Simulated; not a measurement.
# RuCs2I6, PBE: a self-consistent calculation at fixed positions

Program: an electronic-structure code (development build), plane waves with its own PAW datasets. The cell is a known structure type with other elements put in, at an estimated volume. It was generated, and needn't be a real material.

## Input

Lengths are in Å, energies in eV and positions fractional. Keys for the starting density, mixing and convergence are left out.

```yaml
crystal:
  lattice:
    - [-4.489171, 4.489171, 4.615549]
    - [4.489171, -4.489171, 4.615549]
    - [4.489171, 4.489171, -4.615549]
  atoms:
    - { symbol: Ru, position: [0.0, 0.0, 0.0] }
    - { symbol: Cs, position: [0.75, 0.25, 0.5] }
    - { symbol: Cs, position: [0.25, 0.75, 0.5] }
    - { symbol: I, position: [0.79379, 0.79379, 0.58758] }
    - { symbol: I, position: [0.79379, 0.20621, 0.0] }
    - { symbol: I, position: [0.20621, 0.20621, 0.41242] }
    - { symbol: I, position: [0.20621, 0.79379, 0.0] }
    - { symbol: I, position: [0.65006, 0.65006, 0.0] }
    - { symbol: I, position: [0.34994, 0.34994, 0.0] }
kpoints:
  mp_grid: { grid: [3, 3, 3], shift: [0.0, 0.0, 0.0] }
magnetization:
  spin_polarized: false
scf:
  occupations: { method: fermi_dirac }
  lower_state_search: "off"
hamiltonian:
  pseudopotentials: { kind: paw }
  xc: pbe
basis:
  ecutwfc: 420
```

## Result

- Free energy: -62302.9344 eV per cell, -6922.5483 eV per atom (its zero depends on the PAW datasets)
- Energy extrapolated to zero smearing: -62302.7725 eV per cell
- Valence electrons: 136
- k-points at the start of the run: 6
- Spin: not polarised

Electrons near each atom are the smooth valence density's integral over a sphere (radii in Å: Ru 1.40, Cs 1.40, I 1.40). The spheres may overlap, only waves up to 11 Å⁻¹ are summed, and the values aren't ionic charges.

| Atom | Electrons |
|---|---|
| Ru 1 | 14.97 |
| Cs 2 | 6.69 |
| Cs 3 | 6.69 |
| I 4 | 15.12 |
| I 5 | 15.12 |
| I 6 | 15.12 |
| I 7 | 15.12 |
| I 8 | 15.04 |
| I 9 | 15.04 |

Long-wave Fourier components of the smooth valence density, as its integral over the cell times exp(-iG·r), in electrons:

| h k l | d, Å | Re | Im |
|---|---|---|---|
| 0 1 0 | 6.436 | 12.9 | 0.00 |
| 0 1 -1 | 6.436 | 12.9 | 0.00 |
| 1 0 0 | 6.436 | 12.9 | 0.00 |
| 1 0 -1 | 6.436 | 12.9 | 0.00 |
| 0 0 1 | 6.349 | 34.8 | 0.00 |
| 1 -1 0 | 6.349 | 34.8 | 0.00 |
| 1 1 -1 | 4.615 | 47.0 | 0.00 |
| 1 -1 1 | 4.489 | 4.13 | 0.00 |
| 1 -1 -1 | 4.489 | 4.13 | 0.00 |
| 0 2 -1 | 3.733 | 16.0 | 0.00 |
| 1 1 0 | 3.733 | 16.0 | 0.00 |
| 1 1 -2 | 3.733 | 16.0 | 0.00 |
| 2 0 -1 | 3.733 | 16.0 | 0.00 |
| 0 1 1 | 3.682 | -13.6 | 0.00 |

This state isn't known to be the ground state.
